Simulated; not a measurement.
# SnLuRh, r2SCAN with spin-orbit coupling: a self-consistent calculation at fixed positions

Program: an electronic-structure code (development build), plane waves with its own PAW datasets. The cell is a known structure type with other elements put in, at an estimated volume. It was generated, and needn't be a real material.

## Input

Lengths are in Å, energies in eV and positions fractional. Keys for the starting density, mixing and convergence are left out.

```yaml
crystal:
  lattice:
    - [0.0, 3.229556, 3.229556]
    - [3.229556, 0.0, 3.229556]
    - [3.229556, 3.229556, 0.0]
  atoms:
    - { symbol: Sn, position: [0.0, 0.0, 0.0] }
    - { symbol: Lu, position: [0.5, 0.5, 0.5] }
    - { symbol: Rh, position: [0.25, 0.25, 0.25], spin: 1, spin_axis: [0.15106, 0.22405, 0.9628] }
kpoints:
  mp_grid: { grid: [5, 5, 5], shift: [0.0, 0.0, 0.0] }
magnetization:
  noncollinear: true
  spin_orbit: true
scf:
  occupations: { method: cold, width: 0.0381 }
hamiltonian:
  pseudopotentials: { kind: paw_fr }
  xc: r2scan
basis:
  ecutwfc: 500
```

## Result

- Free energy: -27158.1001 eV per cell, -9052.7000 eV per atom (its zero depends on the PAW datasets)
- Energy extrapolated to zero smearing: -27158.1005 eV per cell
- Valence electrons: 56
- k-points at the start of the run: 125
- Spin: spinor wavefunctions
- Total spin moment of the cell: about (0.0, 0.0, 0.1) μB

Electrons near each atom are the smooth valence density's integral over a sphere (radii in Å: Sn 1.40, Lu 1.40, Rh 1.40). The spheres may overlap, only waves up to 11 Å⁻¹ are summed, and the values aren't ionic charges. The spin moments are the program's own, under a smooth weight round each atom that overlaps its neighbours', so an atom can show some of a neighbour's spin and they needn't add up to the total.

| Atom | Electrons | Spin moment (x, y, z), μB |
|---|---|---|
| Sn 1 | 12.37 | 0.00, 0.00, 0.01 |
| Lu 2 | 22.91 | 0.00, 0.00, 0.01 |
| Rh 3 | 16.46 | 0.01, 0.01, 0.04 |

Long-wave Fourier components of the smooth valence density, as the integral over the cell of the density times exp(-iG·r), in electrons:

| h k l | d, Å | Re | Im |
|---|---|---|---|
| 0 0 1 | 3.729 | -9.54 | -12.6 |
| 0 1 0 | 3.729 | -9.54 | -12.6 |
| 1 0 0 | 3.729 | -9.54 | -12.6 |
| 1 1 1 | 3.729 | -9.54 | 12.6 |
| 0 1 1 | 3.230 | 15.1 | 0.00 |
| 1 0 1 | 3.230 | 15.1 | 0.00 |
| 1 1 0 | 3.230 | 15.1 | 0.00 |
| 0 1 -1 | 2.284 | 28.4 | 0.00 |
| 1 0 -1 | 2.284 | 28.4 | 0.00 |
| 1 1 2 | 2.284 | 28.4 | 0.00 |
| 1 -1 0 | 2.284 | 28.4 | 0.00 |
| 1 2 1 | 2.284 | 28.4 | 0.00 |
| 2 1 1 | 2.284 | 28.4 | 0.00 |
| 0 1 2 | 1.948 | -7.23 | 6.30 |

This state isn't known to be the ground state.
